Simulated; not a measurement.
# FeF6Cs2Rb, a composed functional: a self-consistent calculation at fixed positions

Program: an electronic-structure code (development build), plane waves with its own PAW datasets. The cell is a known structure type with other elements put in, then strained and with its atoms displaced. It was generated, and needn't be a real material.

## Input

Lengths are in Å, energies in eV and positions fractional. Keys for the starting density, mixing and convergence are left out.

```yaml
crystal:
  lattice:
    - [0.111365, 4.40152, 4.537247]
    - [4.296046, 0.089531, 4.559081]
    - [4.484203, 4.611511, -0.098625]
  atoms:
    - { symbol: Fe, position: [0.002937, 0.00091, 0.99628] }
    - { symbol: F, position: [0.783491, 0.223335, 0.218282] }
    - { symbol: F, position: [0.217447, 0.786159, 0.208752] }
    - { symbol: F, position: [0.232159, 0.779592, 0.777891] }
    - { symbol: F, position: [0.783931, 0.205472, 0.795898] }
    - { symbol: F, position: [0.204428, 0.230053, 0.777025] }
    - { symbol: F, position: [0.785133, 0.774447, 0.228175] }
    - { symbol: Cs, position: [0.259955, 0.229816, 0.255552] }
    - { symbol: Cs, position: [0.758745, 0.739312, 0.73919] }
    - { symbol: Rb, position: [0.485963, 0.51536, 0.489158] }
kpoints:
  mp_grid: { grid: [4, 4, 4], shift: [0.0, 0.0, 0.0] }
magnetization:
  spin_polarized: false
scf:
  occupations: { method: tetrahedron }
  lower_state_search: "off"
hamiltonian:
  pseudopotentials: { kind: paw }
  xc: { exchange: pbe, correlation: pbe }
basis:
  ecutwfc: 420
```

## Result

- Free energy: -23946.8015 eV per cell, -2394.6801 eV per atom (its zero depends on the PAW datasets)
- Valence electrons: 85
- k-points at the start of the run: 36
- Spin: not polarised

Electrons near each atom are the smooth valence density's integral over a sphere (radii in Å: Fe 1.40, F 0.96, Cs 1.40, Rb 1.40). The spheres may overlap, only waves up to 11 Å⁻¹ are summed, and the values aren't ionic charges.

| Atom | Electrons |
|---|---|
| Fe 1 | 16.34 |
| F 2 | 6.70 |
| F 3 | 6.71 |
| F 4 | 6.71 |
| F 5 | 6.70 |
| F 6 | 6.68 |
| F 7 | 6.67 |
| Cs 8 | 6.71 |
| Cs 9 | 6.71 |
| Rb 10 | 7.60 |

Long-wave Fourier components of the smooth valence density, as its integral over the cell times exp(-iG·r), in electrons:

| h k l | d, Å | Re | Im |
|---|---|---|---|
| 0 0 1 | 5.344 | 14.6 | -0.22 |
| 1 1 1 | 5.194 | 16.2 | -0.48 |
| 0 1 0 | 5.043 | 14.9 | 0.64 |
| 1 0 0 | 5.013 | 15.2 | -0.82 |
| 1 1 0 | 4.596 | 22.5 | -1.47 |
| 1 0 1 | 4.453 | 22.9 | 1.40 |
| 0 1 1 | 4.327 | 22.4 | -1.37 |
| 0 1 -1 | 3.240 | 13.7 | -1.21 |
| 1 1 2 | 3.214 | 13.8 | 1.60 |
| 1 0 -1 | 3.175 | 13.0 | -0.63 |
| 2 1 1 | 3.158 | 13.6 | -1.05 |
| 1 2 1 | 3.126 | 12.6 | 1.82 |
| 1 -1 0 | 3.003 | 12.0 | 0.93 |
| 1 1 -1 | 2.799 | 6.99 | -0.42 |

This state isn't known to be the ground state.
